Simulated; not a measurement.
# Cr3Se4K2PtS2, a composed functional: a self-consistent calculation at fixed positions

Program: an electronic-structure code (development build), plane waves with its own PAW datasets. The cell is a stack of two films. It was generated, and needn't be a real material.

## Input

Lengths are in Å, energies in eV and positions fractional. Keys for the starting density, mixing and convergence are left out.

```yaml
crystal:
  lattice:
    - [3.718437, -0.009846, 0.118602]
    - [-1.876484, 6.498977, -0.032915]
    - [0.37468, 0.047539, 11.715858]
  atoms:
    - { symbol: Cr, position: [0.87506, 0.858713, 0.263715] }
    - { symbol: Cr, position: [0.14278, 0.357195, 0.384966] }
    - { symbol: Cr, position: [0.761976, 0.486357, 0.134271] }
    - { symbol: Se, position: [0.511757, 0.079576, 0.404171] }
    - { symbol: Se, position: [0.416185, 0.798208, 0.093581] }
    - { symbol: Se, position: [0.122368, 0.228531, 0.157733] }
    - { symbol: Se, position: [0.728613, 0.572709, 0.368272] }
    - { symbol: K, position: [0.388222, 0.881636, 0.812019] }
    - { symbol: K, position: [0.620603, 0.318893, 0.622077] }
    - { symbol: Pt, position: [0.643614, 0.494226, 0.940888] }
    - { symbol: S, position: [0.125649, 0.330968, 0.838033] }
    - { symbol: S, position: [0.892862, 0.878843, 0.611905] }
kpoints:
  mp_grid: { grid: [5, 3, 2], shift: [0.5, 0.0, 0.5] }
magnetization:
  spin_polarized: false
scf:
  occupations: { method: fermi_dirac, width: 0.0146 }
  lower_state_search: "off"
hamiltonian:
  pseudopotentials: { kind: paw }
  xc: { exchange: r2scan, correlation: pbesol }
basis:
  ecutwfc: 500
```

## Result

- Free energy: -49553.8603 eV per cell, -4129.4884 eV per atom (its zero depends on the PAW datasets)
- Energy extrapolated to zero smearing: -49553.8554 eV per cell
- Valence electrons: 154
- k-points at the start of the run: 15
- Spin: not polarised

Electrons near each atom are the smooth valence density's integral over a sphere (radii in Å: Cr 1.40, Se 1.40, K 1.40, Pt 1.40, S 1.32). The spheres may overlap, only waves up to 11 Å⁻¹ are summed, and the values aren't ionic charges.

| Atom | Electrons |
|---|---|
| Cr 1 | 13.17 |
| Cr 2 | 13.34 |
| Cr 3 | 13.27 |
| Se 4 | 15.01 |
| Se 5 | 14.96 |
| Se 6 | 15.06 |
| Se 7 | 15.45 |
| K 8 | 7.87 |
| K 9 | 7.87 |
| Pt 10 | 16.91 |
| S 11 | 5.32 |
| S 12 | 5.08 |

Long-wave Fourier components of the smooth valence density, as its integral over the cell times exp(-iG·r), in electrons:

| h k l | d, Å | Re | Im |
|---|---|---|---|
| 0 0 1 | 11.698 | 7.69 | -45.7 |
| 0 1 0 | 6.494 | -18.6 | -5.35 |
| 0 0 2 | 5.849 | -3.23 | 11.1 |
| 0 1 1 | 5.698 | -13.9 | 14.3 |
| 0 1 -1 | 5.657 | -14.6 | 9.36 |
| 0 1 2 | 4.364 | -9.45 | -13.0 |
| 0 1 -2 | 4.328 | -16.4 | 5.04 |
| 0 0 3 | 3.899 | 0.73 | -21.5 |
| 1 -1 0 | 3.575 | 11.3 | -12.9 |
| 1 0 0 | 3.564 | -12.1 | 17.8 |
| 1 -1 1 | 3.477 | 5.60 | -8.94 |
| 1 0 1 | 3.472 | 1.96 | -15.5 |
| 1 -1 -1 | 3.364 | -0.76 | 16.8 |
| 0 1 3 | 3.355 | -13.7 | 4.69 |

This state isn't known to be the ground state.
